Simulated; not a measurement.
# Li4Sn2Zn2, a composed functional: a self-consistent calculation at fixed positions

Program: an electronic-structure code (development build), plane waves with its own PAW datasets. The cell is strained, with displaced atoms. It was generated, and needn't be a real material.

## Input

Lengths are in Å, energies in eV and positions fractional. Keys for the starting density, mixing and convergence are left out.

```yaml
crystal:
  lattice:
    - [-3.354928, 0.082015, 3.378277]
    - [3.258568, -0.007169, 3.281918]
    - [-0.089184, 6.75148, 0.074847]
  atoms:
    - { symbol: Li, position: [0.994711, 0.551678, 0.2708] }
    - { symbol: Li, position: [0.562276, 0.057733, 0.780237] }
    - { symbol: Li, position: [0.054189, 0.515005, 0.74851] }
    - { symbol: Li, position: [0.519188, 0.036293, 0.233593] }
    - { symbol: Sn, position: [0.934421, 0.990879, 0.035528] }
    - { symbol: Sn, position: [0.555823, 0.537256, 0.504347] }
    - { symbol: Zn, position: [0.983349, 0.999119, 0.498342] }
    - { symbol: Zn, position: [0.508338, 0.453893, 0.975109] }
kpoints:
  mp_grid: { grid: [4, 4, 3], shift: [0.0, 0.0, 0.5] }
magnetization:
  spin_polarized: false
scf:
  occupations: { method: fermi_dirac }
  lower_state_search: "off"
hamiltonian:
  pseudopotentials: { kind: paw }
  xc: { exchange: b88, correlation: vwn5 }
basis:
  ecutwfc: 420
```

## Result

- Free energy: -19758.7518 eV per cell, -2469.8440 eV per atom (its zero depends on the PAW datasets)
- Energy extrapolated to zero smearing: -19758.6992 eV per cell
- Valence electrons: 64
- k-points at the start of the run: 26
- Spin: not polarised

Electrons near each atom are the smooth valence density's integral over a sphere (radii in Å: Li 1.40, Sn 1.40, Zn 1.40). The spheres may overlap, only waves up to 11 Å⁻¹ are summed, and the values aren't ionic charges.

| Atom | Electrons |
|---|---|
| Li 1 | 2.81 |
| Li 2 | 2.87 |
| Li 3 | 2.64 |
| Li 4 | 2.87 |
| Sn 5 | 12.37 |
| Sn 6 | 12.31 |
| Zn 7 | 11.09 |
| Zn 8 | 11.13 |

Long-wave Fourier components of the smooth valence density, as its integral over the cell times exp(-iG·r), in electrons:

| h k l | d, Å | Re | Im |
|---|---|---|---|
| 0 0 1 | 6.748 | -0.02 | -0.81 |
| 1 0 0 | 4.759 | -0.23 | 10.3 |
| 0 1 0 | 4.625 | 0.64 | -0.09 |
| 1 0 1 | 3.954 | -0.61 | -3.71 |
| 1 0 -1 | 3.828 | -2.69 | 3.93 |
| 0 1 -1 | 3.821 | 0.30 | -0.57 |
| 0 1 1 | 3.809 | 2.77 | -8.95 |
| 0 0 2 | 3.374 | 27.0 | -0.60 |
| 1 1 0 | 3.329 | 26.1 | 5.70 |
| 1 -1 0 | 3.305 | 26.8 | -0.45 |
| 1 1 1 | 3.011 | -0.45 | 9.75 |
| 1 -1 1 | 2.999 | -1.78 | -0.22 |
| 1 1 -1 | 2.960 | 0.08 | 9.06 |
| 1 -1 -1 | 2.938 | -1.21 | 0.50 |

This state isn't known to be the ground state.
